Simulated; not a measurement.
# Cu3Dy, r2SCAN0: a self-consistent calculation at fixed positions

Program: an electronic-structure code (development build), plane waves with its own PAW datasets. The cell is a known structure type with other elements put in, at an estimated volume. It was generated, and needn't be a real material.

## Input

Lengths are in Å, energies in eV and positions fractional. Keys for the starting density, mixing and convergence are left out.

```yaml
crystal:
  lattice:
    - [3.96104512, 0.0, 0.0]
    - [0.0, 3.96104512, 0.0]
    - [0.0, 0.0, 3.96104512]
  atoms:
    - { symbol: Cu, position: [0.0, 0.5, 0.5], spin: 1.0 }
    - { symbol: Cu, position: [0.5, 0.0, 0.5], spin: 1.0 }
    - { symbol: Cu, position: [0.5, 0.5, 0.0], spin: 1.0 }
    - { symbol: Dy, position: [0.0, 0.0, 0.0], spin: 5.0 }
kpoints:
  mp_grid: { grid: [5, 5, 5], shift: [0, 0, 0] }
magnetization:
  spin_polarized: true
scf:
  occupations: { method: fermi_dirac }
hamiltonian:
  pseudopotentials: { kind: paw }
  xc: r2scan0
basis:
  ecutwfc: 500
```

## Result

- Free energy: -30501.0719 eV per cell, -7625.2680 eV per atom (its zero depends on the PAW datasets)
- Energy extrapolated to zero smearing: -30501.0610 eV per cell
- Valence electrons: 77
- k-points at the start of the run: 10
- Spin: collinear
- Total spin moment of the cell: about 5.6 μB

Electrons near each atom are the smooth valence density's integral over a sphere (radii in Å: Cu 1.40, Dy 1.40). The spheres may overlap, only waves up to 11 Å⁻¹ are summed, and the values aren't ionic charges. The spin moments are the program's own, from other spheres that don't overlap.

| Atom | Electrons | Spin moment, μB |
|---|---|---|
| Cu 1 | 18.57 | 0.08 |
| Cu 2 | 18.57 | 0.08 |
| Cu 3 | 18.57 | 0.08 |
| Dy 4 | 17.82 | 5.14 |

Long-wave Fourier components of the smooth valence density, as its integral over the cell times exp(-iG·r), in electrons:

| h k l | d, Å | Re | Im |
|---|---|---|---|
| 0 0 1 | 3.961 | -1.47 | 0.00 |
| 0 1 0 | 3.961 | -1.47 | 0.00 |
| 1 0 0 | 3.961 | -1.47 | 0.00 |
| 0 1 1 | 2.801 | -2.32 | 0.00 |
| 0 1 -1 | 2.801 | -2.30 | 0.00 |
| 1 0 1 | 2.801 | -2.32 | 0.00 |
| 1 0 -1 | 2.801 | -2.32 | 0.00 |
| 1 1 0 | 2.801 | -2.32 | 0.00 |
| 1 -1 0 | 2.801 | -2.32 | 0.00 |
| 1 1 1 | 2.287 | 47.6 | 0.00 |
| 1 1 -1 | 2.287 | 47.6 | 0.00 |
| 1 -1 1 | 2.287 | 47.6 | 0.00 |
| 1 -1 -1 | 2.287 | 47.6 | 0.00 |
| 0 0 2 | 1.980 | 42.5 | 0.00 |

This state isn't known to be the ground state. A hybrid can settle in a wrong state on a partly filled d or f shell, so these values are doubtful.
